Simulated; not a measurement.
# Ti2O4H4, r2SCAN: a self-consistent calculation at fixed positions

Program: an electronic-structure code (development build), plane waves with its own PAW datasets. The cell is a known structure type with other elements put in, at an estimated volume. It was generated, and needn't be a real material.

## Input

Lengths are in Å, energies in eV and positions fractional. Keys for the starting density, mixing and convergence are left out.

```yaml
crystal:
  lattice:
    - [1.61058248, 2.78961233, 0.0]
    - [4.83174745, -2.78961233, 0.0]
    - [0.0, 0.0, 4.74500543]
  atoms:
    - { symbol: Ti, position: [0.0, 0.0, 0.0], spin: 1.0 }
    - { symbol: Ti, position: [0.5, 0.5, 0.0], spin: -1.0 }
    - { symbol: O, position: [0.0, 0.3333, 0.2153] }
    - { symbol: O, position: [0.5, 0.8333, 0.2153] }
    - { symbol: O, position: [0.0, 0.6667, 0.7847] }
    - { symbol: O, position: [0.5, 0.1667, 0.7847] }
    - { symbol: H, position: [0.0, 0.3333, 0.4537] }
    - { symbol: H, position: [0.5, 0.8333, 0.4537] }
    - { symbol: H, position: [0.0, 0.6667, 0.5463] }
    - { symbol: H, position: [0.5, 0.1667, 0.5463] }
kpoints:
  mp_grid: { grid: [6, 3, 4], shift: [0.5, 0.0, 0.0] }
magnetization:
  spin_polarized: true
scf:
  occupations: { method: methfessel_paxton, width: 0.1529 }
hamiltonian:
  pseudopotentials: { kind: paw }
  xc: r2scan
basis:
  ecutwfc: 500
```

## Result

- Free energy: -7350.0525 eV per cell, -735.0052 eV per atom (its zero depends on the PAW datasets)
- Energy extrapolated to zero smearing: -7350.0507 eV per cell
- Valence electrons: 52
- k-points at the start of the run: 21
- Spin: collinear
- Total spin moment of the cell: about 0.0 μB

Electrons near each atom are the smooth valence density's integral over a sphere (radii in Å: Ti 1.40, O 0.95, H 0.66). The spheres may overlap, only waves up to 11 Å⁻¹ are summed, and the values aren't ionic charges. The spin moments are the program's own, from other spheres that don't overlap.

| Atom | Electrons | Spin moment, μB |
|---|---|---|
| Ti 1 | 11.26 | 1.15 |
| Ti 2 | 11.26 | -1.15 |
| O 3 | 5.80 | 0.01 |
| O 4 | 5.80 | -0.01 |
| O 5 | 5.80 | 0.01 |
| O 6 | 5.80 | -0.01 |
| H 7 | 0.73 | -0.02 |
| H 8 | 0.73 | 0.02 |
| H 9 | 0.73 | -0.02 |
| H 10 | 0.73 | 0.02 |

Long-wave Fourier components of the smooth valence density, as its integral over the cell times exp(-iG·r), in electrons:

| h k l | d, Å | Re | Im |
|---|---|---|---|
| 0 0 1 | 4.745 | 20.9 | 0.00 |
| 1 -1 0 | 2.790 | 4.48 | 0.00 |
| 1 1 0 | 2.790 | 4.48 | 0.00 |
| 0 2 0 | 2.790 | 4.53 | 0.00 |
| 1 1 1 | 2.405 | -1.95 | 0.00 |
| 1 1 -1 | 2.405 | 24.5 | 0.00 |
| 1 -1 1 | 2.405 | 24.5 | 0.00 |
| 1 -1 -1 | 2.405 | -1.95 | 0.00 |
| 0 2 1 | 2.405 | 24.4 | 0.00 |
| 0 2 -1 | 2.405 | -1.78 | 0.00 |
| 0 0 2 | 2.373 | -0.48 | 0.00 |
| 1 1 2 | 1.807 | 9.39 | 0.00 |
| 1 1 -2 | 1.807 | 16.1 | 0.00 |
| 1 -1 2 | 1.807 | 16.1 | 0.00 |

This state isn't known to be the ground state.
